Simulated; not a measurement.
# Co2SmB2, PBE: a self-consistent calculation at fixed positions

Program: an electronic-structure code (development build), plane waves with its own PAW datasets. The cell matches entry 1511006 of the Crystallography Open Database, at 1.027 times its volume per atom.

## Input

Lengths are in Å, energies in eV and positions fractional. Keys for the starting density, mixing and convergence are left out.

```yaml
crystal:
  lattice:
    - [-1.79742086, 1.79742086, 4.85803055]
    - [1.79742086, -1.79742086, 4.85803055]
    - [1.79742086, 1.79742086, -4.85803055]
  atoms:
    - { symbol: Co, position: [0.75, 0.25, 0.5], spin: 0.33 }
    - { symbol: Co, position: [0.25, 0.75, 0.5], spin: 0.33 }
    - { symbol: Sm, position: [0.0, 0.0, 0.0], spin: -0.05 }
    - { symbol: B, position: [0.375, 0.375, 0.0], spin: 0.6 }
    - { symbol: B, position: [0.625, 0.625, 0.0], spin: 0.6 }
kpoints:
  mp_grid: { grid: [5, 5, 7], shift: [0.0, 0.0, 0.5] }
magnetization:
  spin_polarized: true
scf:
  occupations: { method: fermi_dirac, width: 0.0313 }
hamiltonian:
  pseudopotentials: { kind: paw }
  xc: pbe
basis:
  ecutwfc: 420
```

## Result

- Free energy: -18809.9001 eV per cell, -3761.9800 eV per atom (its zero depends on the PAW datasets)
- Valence electrons: 56
- Spin: collinear
- Total spin moment of the cell: about -5.3 μB

Electrons near each atom are the smooth valence density's integral over a sphere (radii in Å: Co 1.39, Sm 1.40, B 1.15). The spheres may overlap, only waves up to 11 Å⁻¹ are summed, and the values aren't ionic charges. The spin moments are the program's own, from other spheres that don't overlap.

| Atom | Electrons | Spin moment, μB |
|---|---|---|
| Co 1 | 17.05 | 0.16 |
| Co 2 | 17.05 | 0.16 |
| Sm 3 | 13.82 | -5.30 |
| B 4 | 2.72 | 0.00 |
| B 5 | 2.72 | 0.00 |

Long-wave Fourier components of the smooth valence density, as its integral over the cell times exp(-iG·r), in electrons:

| h k l | d, Å | Re | Im |
|---|---|---|---|
| 1 1 -1 | 4.858 | -17.8 | 0.00 |
| 0 1 0 | 3.372 | 7.40 | 0.00 |
| 0 1 -1 | 3.372 | 7.40 | 0.00 |
| 1 0 0 | 3.372 | 7.40 | 0.00 |
| 1 0 -1 | 3.372 | 7.40 | 0.00 |
| 0 0 1 | 2.542 | -13.6 | 0.00 |
| 1 -1 0 | 2.542 | -13.6 | 0.00 |
| 2 2 -2 | 2.429 | 27.1 | 0.00 |
| 2 1 -2 | 2.406 | 7.99 | 0.00 |
| 1 2 -2 | 2.406 | 7.99 | 0.00 |
| 2 1 -1 | 2.406 | 7.99 | 0.00 |
| 1 2 -1 | 2.406 | 7.99 | 0.00 |
| 2 0 -1 | 2.252 | 27.1 | 0.00 |
| 0 2 -1 | 2.252 | 27.1 | 0.00 |

This state isn't known to be the ground state. An open f shell has many self-consistent states, and a run often ends in a higher one.
